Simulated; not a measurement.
# B4Au4Ca4, r2SCAN: a self-consistent calculation at fixed positions

Program: an electronic-structure code (development build), plane waves with its own PAW datasets. The cell is a known structure type with other elements put in, at an estimated volume. It was generated, and needn't be a real material.

## Input

Lengths are in Å, energies in eV and positions fractional. Keys for the starting density, mixing and convergence are left out.

```yaml
crystal:
  lattice:
    - [6.878152, 0.0, 0.0]
    - [0.0, 4.290108, 0.0]
    - [0.0, 0.0, 7.304141]
  atoms:
    - { symbol: B, position: [0.1807, 0.25, 0.0792] }
    - { symbol: B, position: [0.3193, 0.75, 0.5792] }
    - { symbol: B, position: [0.6807, 0.25, 0.4208] }
    - { symbol: B, position: [0.8193, 0.75, 0.9208] }
    - { symbol: Au, position: [0.2947, 0.25, 0.4063] }
    - { symbol: Au, position: [0.2053, 0.75, 0.9063] }
    - { symbol: Au, position: [0.7947, 0.25, 0.0937] }
    - { symbol: Au, position: [0.7053, 0.75, 0.5937] }
    - { symbol: Ca, position: [0.0062, 0.25, 0.6994] }
    - { symbol: Ca, position: [0.4938, 0.75, 0.1994] }
    - { symbol: Ca, position: [0.5062, 0.25, 0.8006] }
    - { symbol: Ca, position: [0.9938, 0.75, 0.3006] }
kpoints:
  mp_grid: { grid: [3, 4, 3], shift: [0.0, 0.5, 0.5] }
magnetization:
  spin_polarized: false
scf:
  occupations: { method: gaussian, width: 0.0126 }
  lower_state_search: "off"
hamiltonian:
  pseudopotentials: { kind: paw }
  xc: r2scan
basis:
  ecutwfc: 500
```

## Result

- Free energy: -60566.8143 eV per cell, -5047.2345 eV per atom (its zero depends on the PAW datasets)
- Energy extrapolated to zero smearing: -60566.8131 eV per cell
- Valence electrons: 128
- k-points at the start of the run: 8
- Spin: not polarised

Electrons near each atom are the smooth valence density's integral over a sphere (radii in Å: B 1.15, Au 1.40, Ca 1.40). The spheres may overlap, only waves up to 11 Å⁻¹ are summed, and the values aren't ionic charges.

| Atom | Electrons |
|---|---|
| B 1 | 2.31 |
| B 2 | 2.31 |
| B 3 | 2.31 |
| B 4 | 2.31 |
| Au 5 | 17.94 |
| Au 6 | 17.94 |
| Au 7 | 17.94 |
| Au 8 | 17.94 |
| Ca 9 | 8.51 |
| Ca 10 | 8.51 |
| Ca 11 | 8.51 |
| Ca 12 | 8.51 |

Long-wave Fourier components of the smooth valence density, as its integral over the cell times exp(-iG·r), in electrons:

| h k l | d, Å | Re | Im |
|---|---|---|---|
| 1 0 1 | 5.007 | 8.31 | 0.00 |
| 1 0 -1 | 5.007 | 8.31 | 0.00 |
| 0 1 1 | 3.699 | -8.88 | 0.00 |
| 0 1 -1 | 3.699 | 8.88 | 0.00 |
| 0 0 2 | 3.652 | 3.55 | 0.00 |
| 2 0 0 | 3.439 | -23.8 | 0.00 |
| 1 1 1 | 3.258 | 35.6 | 0.00 |
| 1 1 -1 | 3.258 | 35.6 | 0.00 |
| 1 -1 1 | 3.258 | -35.6 | 0.00 |
| 1 -1 -1 | 3.258 | -35.6 | 0.00 |
| 1 0 2 | 3.226 | 39.3 | 0.00 |
| 1 0 -2 | 3.226 | -39.3 | 0.00 |
| 2 0 1 | 3.111 | 13.9 | 0.00 |
| 2 0 -1 | 3.111 | -13.9 | 0.00 |

This state isn't known to be the ground state.
